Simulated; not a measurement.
# W2Rh6, PBE: a self-consistent calculation at fixed positions

Program: an electronic-structure code (development build), plane waves with its own PAW datasets. The cell matches entry 1523678 of the Crystallography Open Database, at 1.027 times its volume per atom.

## Input

Lengths are in Å, energies in eV and positions fractional. Keys for the starting density, mixing and convergence are left out.

```yaml
crystal:
  lattice:
    - [5.50122889, 0.0, 0.0]
    - [-2.75061444, 4.76420747, 0.0]
    - [0.0, 0.0, 4.38847344]
  atoms:
    - { symbol: W, position: [0.3333, 0.6667, 0.25] }
    - { symbol: W, position: [0.6666, 0.3333, 0.75] }
    - { symbol: Rh, position: [0.833, 0.666, 0.25] }
    - { symbol: Rh, position: [0.167, 0.833, 0.75] }
    - { symbol: Rh, position: [0.334, 0.167, 0.25] }
    - { symbol: Rh, position: [0.167, 0.334, 0.75] }
    - { symbol: Rh, position: [0.833, 0.167, 0.25] }
    - { symbol: Rh, position: [0.666, 0.833, 0.75] }
kpoints:
  mp_grid: { grid: [4, 4, 4], shift: [0.0, 0.0, 0.0] }
magnetization:
  spin_polarized: false
scf:
  occupations: { method: fermi_dirac }
hamiltonian:
  pseudopotentials: { kind: paw }
  xc: pbe
basis:
  ecutwfc: 420
```

## Result

- Free energy: -59189.3939 eV per cell, -7398.6742 eV per atom (its zero depends on the PAW datasets)
- Energy extrapolated to zero smearing: -59189.3008 eV per cell
- Valence electrons: 130
- k-points at the start of the run: 21
- Spin: not polarised

Electrons near each atom are the smooth valence density's integral over a sphere (radii in Å: W 1.40, Rh 1.40). The spheres may overlap, only waves up to 11 Å⁻¹ are summed, and the values aren't ionic charges.

| Atom | Electrons |
|---|---|
| W 1 | 12.43 |
| W 2 | 12.43 |
| Rh 3 | 16.51 |
| Rh 4 | 16.50 |
| Rh 5 | 16.50 |
| Rh 6 | 16.51 |
| Rh 7 | 16.50 |
| Rh 8 | 16.50 |

Long-wave Fourier components of the smooth valence density, as its integral over the cell times exp(-iG·r), in electrons:

| h k l | d, Å | Re | Im |
|---|---|---|---|
| 0 1 0 | 4.764 | 3.20 | 0.00 |
| 1 0 0 | 4.764 | 3.19 | 0.00 |
| 1 -1 0 | 4.764 | 3.19 | 0.00 |
| 0 1 1 | 3.228 | -6.11 | 0.00 |
| 0 1 -1 | 3.228 | 6.11 | 0.00 |
| 1 -1 1 | 3.228 | -6.12 | 0.00 |
| 1 -1 -1 | 3.228 | 6.12 | 0.00 |
| 1 0 1 | 3.228 | 6.12 | 0.00 |
| 1 0 -1 | 3.228 | -6.12 | 0.00 |
| 1 1 0 | 2.751 | -6.67 | 0.00 |
| 1 -2 0 | 2.751 | -6.67 | 0.00 |
| 2 -1 0 | 2.751 | -6.67 | 0.01 |
| 0 2 0 | 2.382 | -30.6 | 0.00 |
| 2 0 0 | 2.382 | -30.6 | 0.00 |

This state isn't known to be the ground state.
